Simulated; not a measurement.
# YB2Rh2, a composed functional: a self-consistent calculation at fixed positions

Program: an electronic-structure code (development build), plane waves with its own PAW datasets. The cell is a known structure type with other elements put in, then strained and with its atoms displaced. It was generated, and needn't be a real material.

## Input

Lengths are in Å, energies in eV and positions fractional. Keys for the starting density, mixing and convergence are left out.

```yaml
crystal:
  lattice:
    - [-0.015085, 3.720458, 0.039183]
    - [3.74214, -0.015085, 0.055789]
    - [1.794882, 1.804474, -4.555854]
  atoms:
    - { symbol: "Y", position: [0.015199, 0.990826, 0.999864] }
    - { symbol: B, position: [0.360596, 0.383858, 0.245781] }
    - { symbol: B, position: [0.619909, 0.622266, 0.747216] }
    - { symbol: Rh, position: [0.742298, 0.253876, 0.495048] }
    - { symbol: Rh, position: [0.265416, 0.733631, 0.505535] }
kpoints:
  mp_grid: { grid: [3, 3, 3], shift: [0, 0, 0] }
magnetization:
  spin_polarized: false
scf:
  occupations: { method: gaussian, width: 0.0373 }
hamiltonian:
  pseudopotentials: { kind: paw }
  xc:
    exchange: pbe
    correlation: pbe
    exx: { coeff: 0.407, omega: 0.166 }
basis:
  ecutwfc: 420
```

## Result

The hybrid ran on the mesh above. Its free energy and density were then corrected to a 5×5×4 mesh, by adding the change that a PBE run showed between the two meshes.

- Free energy: -16980.7921 eV per cell, -3396.1584 eV per atom (its zero depends on the PAW datasets)
- Valence electrons: 51
- k-points at the start of the run: 14
- Spin: not polarised

Electrons near each atom are the smooth valence density's integral over a sphere (radii in Å: Y 1.40, B 1.15, Rh 1.40). The spheres may overlap, only waves up to 11 Å⁻¹ are summed, and the values aren't ionic charges.

| Atom | Electrons |
|---|---|
| Y 1 | 8.93 |
| B 2 | 2.87 |
| B 3 | 2.92 |
| Rh 4 | 16.90 |
| Rh 5 | 16.92 |

Long-wave Fourier components of the smooth valence density, as its integral over the cell times exp(-iG·r), in electrons:

| h k l | d, Å | Re | Im |
|---|---|---|---|
| 0 0 1 | 4.601 | -20.1 | 0.06 |
| 0 1 0 | 3.502 | 2.15 | 0.34 |
| 1 0 0 | 3.474 | 2.08 | -0.69 |
| 0 1 1 | 3.430 | 4.52 | 0.38 |
| 1 0 1 | 3.424 | 6.15 | -0.84 |
| 1 -1 0 | 2.649 | -12.3 | 0.71 |
| 1 1 1 | 2.627 | -12.4 | -0.27 |
| 0 1 -1 | 2.408 | 6.68 | 0.24 |
| 1 0 -1 | 2.392 | 5.70 | -0.34 |
| 1 0 2 | 2.342 | 2.46 | -0.17 |
| 0 1 2 | 2.338 | 4.86 | 0.25 |
| 1 1 0 | 2.317 | 20.0 | 0.10 |
| 1 -1 1 | 2.302 | 19.6 | -1.59 |
| 0 0 2 | 2.300 | 18.0 | -0.13 |

This state isn't known to be the ground state.
